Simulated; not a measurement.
# LuNiO2, r2SCAN +U: a self-consistent calculation at fixed positions

Program: an electronic-structure code (development build), plane waves with its own PAW datasets. The cell is a known structure type with other elements put in, then strained and with its atoms displaced. It was generated, and needn't be a real material.

## Input

Lengths are in Å, energies in eV and positions fractional. Keys for the starting density, mixing and convergence are left out.

```yaml
crystal:
  lattice:
    - [1.439318, 2.517065, -0.015052]
    - [-1.513827, 2.560082, 0.011778]
    - [-0.019798, -1.695527, 5.09799]
  atoms:
    - { symbol: Lu, position: [0.503594, 0.549149, 0.536003] }
    - { symbol: Ni, position: [0.033357, 0.979011, 0.005483] }
    - { symbol: O, position: [0.275227, 0.31157, 0.794086] }
    - { symbol: O, position: [0.74498, 0.726976, 0.186533] }
kpoints:
  mp_grid: { grid: [7, 7, 4], shift: [0.5, 0.0, 0.0] }
magnetization:
  spin_polarized: true
scf:
  occupations: { method: fermi_dirac }
hamiltonian:
  pseudopotentials: { kind: paw }
  xc: r2scan
  hubbard:
    projectors: all-electron-ortho-atomic
    sites: [{ species: Ni, l: d, u_eff: 2.22 }]
basis:
  ecutwfc: 500
```

## Result

- Free energy: -21726.5670 eV per cell, -5431.6417 eV per atom (its zero depends on the PAW datasets)
- Energy extrapolated to zero smearing: -21726.5487 eV per cell
- Valence electrons: 55
- k-points at the start of the run: 99
- Spin: collinear
- Total spin moment of the cell: about 1.6 μB

Electrons near each atom are the smooth valence density's integral over a sphere (radii in Å: Lu 1.40, Ni 1.38, O 0.95). The spheres may overlap, only waves up to 11 Å⁻¹ are summed, and the values aren't ionic charges. The spin moments are the program's own, from other spheres that don't overlap.

| Atom | Electrons | Spin moment, μB |
|---|---|---|
| Lu 1 | 23.57 | -0.07 |
| Ni 2 | 18.51 | 1.56 |
| O 3 | 5.95 | 0.07 |
| O 4 | 5.84 | 0.13 |

Eigenvalues of the Hubbard occupation matrices (spin up; spin down):

- Ni 2 3d: 0.98 0.99 0.99 0.99 0.99; 0.19 0.22 0.98 0.99 0.99

Long-wave Fourier components of the smooth valence density, as its integral over the cell times exp(-iG·r), in electrons:

| h k l | d, Å | Re | Im |
|---|---|---|---|
| 0 0 1 | 5.096 | -1.33 | 4.47 |
| 0 1 0 | 2.555 | -4.55 | 6.64 |
| 0 0 2 | 2.548 | 20.2 | -8.48 |
| 1 1 -1 | 2.504 | -2.74 | 1.01 |
| 1 0 0 | 2.480 | -3.94 | -2.14 |
| 0 1 -1 | 2.438 | 19.3 | 2.14 |
| 1 1 0 | 2.407 | 19.0 | -4.42 |
| 1 0 -1 | 2.405 | 19.0 | 1.80 |
| 0 1 1 | 2.156 | 28.3 | -6.16 |
| 1 1 -2 | 2.116 | 30.2 | -0.39 |
| 1 0 1 | 2.088 | 29.2 | -5.88 |
| 1 0 -2 | 1.960 | -4.14 | -5.93 |
| 0 1 -2 | 1.960 | -4.29 | 0.94 |
| 1 1 1 | 1.951 | -3.94 | 5.76 |

This state isn't known to be the ground state.
